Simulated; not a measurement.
# Si2Cd2S8Li4, a composed functional: a self-consistent calculation at fixed positions

Program: an electronic-structure code (development build), plane waves with its own PAW datasets. The cell is a known structure type with other elements put in, at an estimated volume. It was generated, and needn't be a real material.

## Input

Lengths are in Å, energies in eV and positions fractional. Keys for the starting density, mixing and convergence are left out.

```yaml
crystal:
  lattice:
    - [6.370996, 0.0, 0.0]
    - [0.0, 6.69093, 0.0]
    - [-0.098093, 0.0, 8.028521]
  atoms:
    - { symbol: Si, position: [0.8108, 0.3221, 0.0222] }
    - { symbol: Si, position: [0.3108, 0.6779, 0.5222] }
    - { symbol: Cd, position: [0.3098, 0.1776, 0.7667] }
    - { symbol: Cd, position: [0.8098, 0.8224, 0.2667] }
    - { symbol: S, position: [0.1709, 0.3152, 0.0132] }
    - { symbol: S, position: [0.6709, 0.6848, 0.5132] }
    - { symbol: S, position: [0.6824, 0.1812, 0.7831] }
    - { symbol: S, position: [0.1824, 0.8188, 0.2831] }
    - { symbol: S, position: [0.6945, 0.648, 0.0291] }
    - { symbol: S, position: [0.1945, 0.352, 0.5291] }
    - { symbol: S, position: [0.6965, 0.1572, 0.2561] }
    - { symbol: S, position: [0.1965, 0.8428, 0.7561] }
    - { symbol: Li, position: [0.307, 0.173, 0.287] }
    - { symbol: Li, position: [0.807, 0.827, 0.787] }
    - { symbol: Li, position: [0.314, 0.672, 0.995] }
    - { symbol: Li, position: [0.814, 0.328, 0.495] }
kpoints:
  mp_grid: { grid: [3, 3, 3], shift: [0.5, 0.5, 0.5] }
magnetization:
  spin_polarized: false
scf:
  occupations: { method: fermi_dirac }
  lower_state_search: "off"
hamiltonian:
  pseudopotentials: { kind: paw }
  xc: { exchange: r2scan, correlation: pbe }
basis:
  ecutwfc: 500
```

## Result

- Free energy: -25897.8014 eV per cell, -1618.6126 eV per atom (its zero depends on the PAW datasets)
- Energy extrapolated to zero smearing: -25897.8014 eV per cell
- Valence electrons: 108
- k-points at the start of the run: 10
- Spin: not polarised

Electrons near each atom are the smooth valence density's integral over a sphere (radii in Å: Si 1.40, Cd 1.40, S 1.32, Li 1.40). The spheres may overlap, only waves up to 11 Å⁻¹ are summed, and the values aren't ionic charges.

| Atom | Electrons |
|---|---|
| Si 1 | 3.30 |
| Si 2 | 3.30 |
| Cd 3 | 19.08 |
| Cd 4 | 19.08 |
| S 5 | 5.44 |
| S 6 | 5.44 |
| S 7 | 5.44 |
| S 8 | 5.44 |
| S 9 | 5.48 |
| S 10 | 5.48 |
| S 11 | 5.47 |
| S 12 | 5.47 |
| Li 13 | 2.75 |
| Li 14 | 2.75 |
| Li 15 | 2.74 |
| Li 16 | 2.74 |

Long-wave Fourier components of the smooth valence density, as its integral over the cell times exp(-iG·r), in electrons:

| h k l | d, Å | Re | Im |
|---|---|---|---|
| 0 1 0 | 6.691 | 13.0 | 0.00 |
| 0 1 1 | 5.140 | 26.9 | -4.92 |
| 0 1 -1 | 5.140 | -26.9 | -4.92 |
| 1 0 -1 | 5.020 | -29.6 | 11.0 |
| 1 0 1 | 4.961 | 28.6 | -12.0 |
| 1 1 0 | 4.614 | -23.8 | 8.74 |
| 1 -1 0 | 4.614 | 23.8 | -8.74 |
| 1 1 -1 | 4.016 | -11.6 | 2.83 |
| 1 -1 -1 | 4.016 | -11.6 | 2.83 |
| 0 0 2 | 4.014 | -27.1 | 7.51 |
| 1 1 1 | 3.985 | 10.9 | -5.86 |
| 1 -1 1 | 3.985 | 10.9 | -5.86 |
| 0 1 2 | 3.442 | -29.5 | 6.92 |
| 0 1 -2 | 3.442 | -29.5 | -6.92 |

This state isn't known to be the ground state.
